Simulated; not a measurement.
# GdAu2, a composed functional: a self-consistent calculation at fixed positions

Program: an electronic-structure code (development build), plane waves with its own PAW datasets. The cell is a known structure type with other elements put in, at an estimated volume. It was generated, and needn't be a real material.

## Input

Lengths are in Å, energies in eV and positions fractional. Keys for the starting density, mixing and convergence are left out.

```yaml
crystal:
  lattice:
    - [0.0, 3.79325, 0.0]
    - [3.79325, 0.0, 0.0]
    - [1.896625, 1.896625, -4.619851]
  atoms:
    - { symbol: Gd, position: [0.0, 0.0, 0.0], spin: 7.0 }
    - { symbol: Au, position: [0.333, 0.333, 0.334] }
    - { symbol: Au, position: [0.667, 0.667, 0.666] }
kpoints:
  mp_grid: { grid: [3, 3, 2], shift: [0, 0, 0] }
magnetization:
  spin_polarized: true
scf:
  occupations: { method: gaussian, width: 0.0309 }
hamiltonian:
  pseudopotentials: { kind: paw }
  xc:
    exchange: pbe
    correlation: pbe
    exx: { coeff: 0.472, omega: 0.193 }
basis:
  ecutwfc: 420
```

## Result

The hybrid ran on the mesh above. Its free energy and density were then corrected to a 5×5×4 mesh, by adding the change that a PBE run showed between the two meshes.

- Free energy: -35649.7040 eV per cell, -11883.2347 eV per atom (its zero depends on the PAW datasets)
- Valence electrons: 56
- k-points at the start of the run: 8
- Spin: collinear
- Total spin moment of the cell: about 7.2 μB

Electrons near each atom are the smooth valence density's integral over a sphere (radii in Å: Gd 1.40, Au 1.40). The spheres may overlap, only waves up to 11 Å⁻¹ are summed, and the values aren't ionic charges. The spin moments are the program's own, from other spheres that don't overlap.

| Atom | Electrons | Spin moment, μB |
|---|---|---|
| Gd 1 | 15.59 | 7.07 |
| Au 2 | 17.88 | -0.02 |
| Au 3 | 17.88 | -0.02 |

Long-wave Fourier components of the smooth valence density, as its integral over the cell times exp(-iG·r), in electrons:

| h k l | d, Å | Re | Im |
|---|---|---|---|
| 0 0 1 | 4.620 | -1.80 | 0.00 |
| 0 1 0 | 3.509 | -1.62 | 0.00 |
| 0 1 1 | 3.509 | -1.63 | 0.00 |
| 1 0 0 | 3.509 | -1.62 | 0.00 |
| 1 0 1 | 3.509 | -1.63 | 0.00 |
| 1 1 1 | 2.682 | 30.4 | 0.00 |
| 1 -1 0 | 2.682 | 30.3 | 0.00 |
| 0 1 2 | 2.391 | 26.6 | 0.00 |
| 0 1 -1 | 2.391 | 26.6 | 0.00 |
| 1 0 2 | 2.391 | 26.6 | 0.00 |
| 1 0 -1 | 2.391 | 26.6 | 0.00 |
| 1 1 0 | 2.320 | -0.81 | 0.00 |
| 1 1 2 | 2.320 | -0.82 | 0.00 |
| 1 -1 1 | 2.320 | -0.82 | 0.00 |

This state isn't known to be the ground state.
